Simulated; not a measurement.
# Br6SeCs2, Hartree-Fock: a self-consistent calculation at fixed positions

Program: an electronic-structure code (development build), plane waves with its own PAW datasets. The cell is a known structure type with other elements put in, at an estimated volume. It was generated, and needn't be a real material.

## Input

Lengths are in Å, energies in eV and positions fractional. Keys for the starting density, mixing and convergence are left out.

```yaml
crystal:
  lattice:
    - [0.0, 5.391516, 5.391516]
    - [5.391516, 0.0, 5.391516]
    - [5.391516, 5.391516, 0.0]
  atoms:
    - { symbol: Br, position: [0.7514, 0.2486, 0.2486] }
    - { symbol: Br, position: [0.2486, 0.7514, 0.2486] }
    - { symbol: Br, position: [0.2486, 0.7514, 0.7514] }
    - { symbol: Br, position: [0.7514, 0.2486, 0.7514] }
    - { symbol: Br, position: [0.2486, 0.2486, 0.7514] }
    - { symbol: Br, position: [0.7514, 0.7514, 0.2486] }
    - { symbol: Se, position: [0.0, 0.0, 0.0] }
    - { symbol: Cs, position: [0.25, 0.25, 0.25] }
    - { symbol: Cs, position: [0.75, 0.75, 0.75] }
kpoints:
  mp_grid: { grid: [2, 2, 2], shift: [0, 0, 0] }
magnetization:
  spin_polarized: false
scf:
  occupations: { method: fermi_dirac }
hamiltonian:
  pseudopotentials: { kind: paw }
  xc: hf
basis:
  ecutwfc: 420
```

## Result

The hybrid ran on the mesh above. Its free energy and density were then corrected to a 3×3×3 mesh, by adding the change that a PBE run showed between the two meshes.

- Free energy: -33110.7468 eV per cell, -3678.9719 eV per atom (its zero depends on the PAW datasets)
- Valence electrons: 76
- k-points at the start of the run: 3
- Spin: not polarised

Electrons near each atom are the smooth valence density's integral over a sphere (radii in Å: Br 1.40, Se 1.40, Cs 1.40). The spheres may overlap, only waves up to 11 Å⁻¹ are summed, and the values aren't ionic charges.

| Atom | Electrons |
|---|---|
| Br 1 | 6.07 |
| Br 2 | 6.07 |
| Br 3 | 6.07 |
| Br 4 | 6.07 |
| Br 5 | 6.07 |
| Br 6 | 6.07 |
| Se 7 | 14.29 |
| Cs 8 | 6.65 |
| Cs 9 | 6.65 |

Long-wave Fourier components of the smooth valence density, as its integral over the cell times exp(-iG·r), in electrons:

| h k l | d, Å | Re | Im |
|---|---|---|---|
| 0 0 1 | 6.226 | 14.4 | 0.00 |
| 0 1 0 | 6.226 | 14.4 | 0.00 |
| 1 0 0 | 6.226 | 14.4 | 0.00 |
| 1 1 1 | 6.226 | 14.4 | 0.00 |
| 0 1 1 | 5.391 | 12.0 | 0.00 |
| 1 0 1 | 5.391 | 12.0 | 0.00 |
| 1 1 0 | 5.391 | 12.0 | 0.00 |
| 0 1 -1 | 3.812 | 12.3 | 0.00 |
| 1 0 -1 | 3.812 | 12.3 | 0.00 |
| 1 1 2 | 3.812 | 12.3 | 0.00 |
| 1 2 1 | 3.812 | 12.3 | 0.00 |
| 1 -1 0 | 3.812 | 12.3 | 0.00 |
| 2 1 1 | 3.812 | 12.3 | 0.00 |
| 0 1 2 | 3.251 | 11.0 | 0.00 |

This state isn't known to be the ground state.
